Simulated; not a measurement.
# Y2SbS4Br2, a composed functional: a self-consistent calculation at fixed positions

Program: an electronic-structure code (development build), plane waves with its own PAW datasets. The cell is a crystal's, with a point defect. It was generated, and needn't be a real material.

## Input

Lengths are in Å, energies in eV and positions fractional. Keys for the starting density, mixing and convergence are left out.

```yaml
crystal:
  lattice:
    - [-0.005719, 3.931246, 0.013151]
    - [6.447133, -1.975031, -0.014845]
    - [0.18269, -0.032976, -9.877404]
  atoms:
    - { symbol: "Y", position: [0.991731, 0.008273, 0.499455] }
    - { symbol: Sb, position: [0.275961, 0.57374, 0.823257] }
    - { symbol: S, position: [0.907166, 0.845854, 0.75309] }
    - { symbol: S, position: [0.071333, 0.163859, 0.230534] }
    - { symbol: Br, position: [0.367168, 0.728976, 0.428261] }
    - { symbol: Br, position: [0.647194, 0.28223, 0.561807] }
    - { symbol: S, position: [0.371521, 0.712346, 0.059409] }
    - { symbol: S, position: [0.643274, 0.271388, 0.954029] }
    - { symbol: "Y", position: [0.012885, 0.00232, 0.003131] }
kpoints:
  mp_grid: { grid: [4, 2, 1], shift: [0, 0, 0] }
magnetization:
  spin_polarized: false
scf:
  occupations: { method: gaussian, width: 0.2293 }
hamiltonian:
  pseudopotentials: { kind: paw }
  xc:
    exchange: hjs_pbesol
    correlation: pbesol
    exx: { coeff: 0.164, omega: 0.228 }
total_charge: -2
basis:
  ecutwfc: 420
```

## Result

The hybrid ran on the mesh above. Its free energy and density were then corrected to a 5×3×2 mesh, by adding the change that a PBEsol run showed between the two meshes.

- Free energy: -23082.2970 eV per cell, -2564.6997 eV per atom (its zero depends on the PAW datasets)
- Valence electrons: 77
- k-points at the start of the run: 6
- Spin: not polarised

Electrons near each atom are the smooth valence density's integral over a sphere (radii in Å: Y 1.40, Sb 1.40, S 1.32, Br 1.40). The spheres may overlap, only waves up to 11 Å⁻¹ are summed, and the values aren't ionic charges.

| Atom | Electrons |
|---|---|
| Y 1 | 9.00 |
| Sb 2 | 12.98 |
| S 3 | 5.44 |
| S 4 | 5.37 |
| Br 5 | 6.21 |
| Br 6 | 6.24 |
| S 7 | 5.37 |
| S 8 | 5.38 |
| Y 9 | 9.04 |

Long-wave Fourier components of the smooth valence density, as its integral over the cell times exp(-iG·r), in electrons:

| h k l | d, Å | Re | Im |
|---|---|---|---|
| 0 0 1 | 9.877 | 5.92 | 11.4 |
| 0 1 0 | 6.443 | 8.09 | 4.74 |
| 0 1 1 | 5.446 | -10.2 | -7.65 |
| 0 1 -1 | 5.348 | 1.14 | 11.7 |
| 0 0 2 | 4.939 | 13.4 | 8.05 |
| 0 1 2 | 3.958 | 6.93 | -11.6 |
| 0 1 -2 | 3.883 | 19.2 | 3.69 |
| 1 -1 0 | 3.763 | 6.60 | 11.2 |
| 1 0 0 | 3.757 | 7.73 | -9.41 |
| 1 -1 -1 | 3.531 | 0.99 | 6.05 |
| 1 0 -1 | 3.512 | -1.68 | -3.85 |
| 1 0 1 | 3.511 | 1.32 | -6.64 |
| 1 -1 1 | 3.502 | -1.80 | 1.20 |
| 0 0 3 | 3.292 | -9.32 | -2.97 |

This state isn't known to be the ground state.
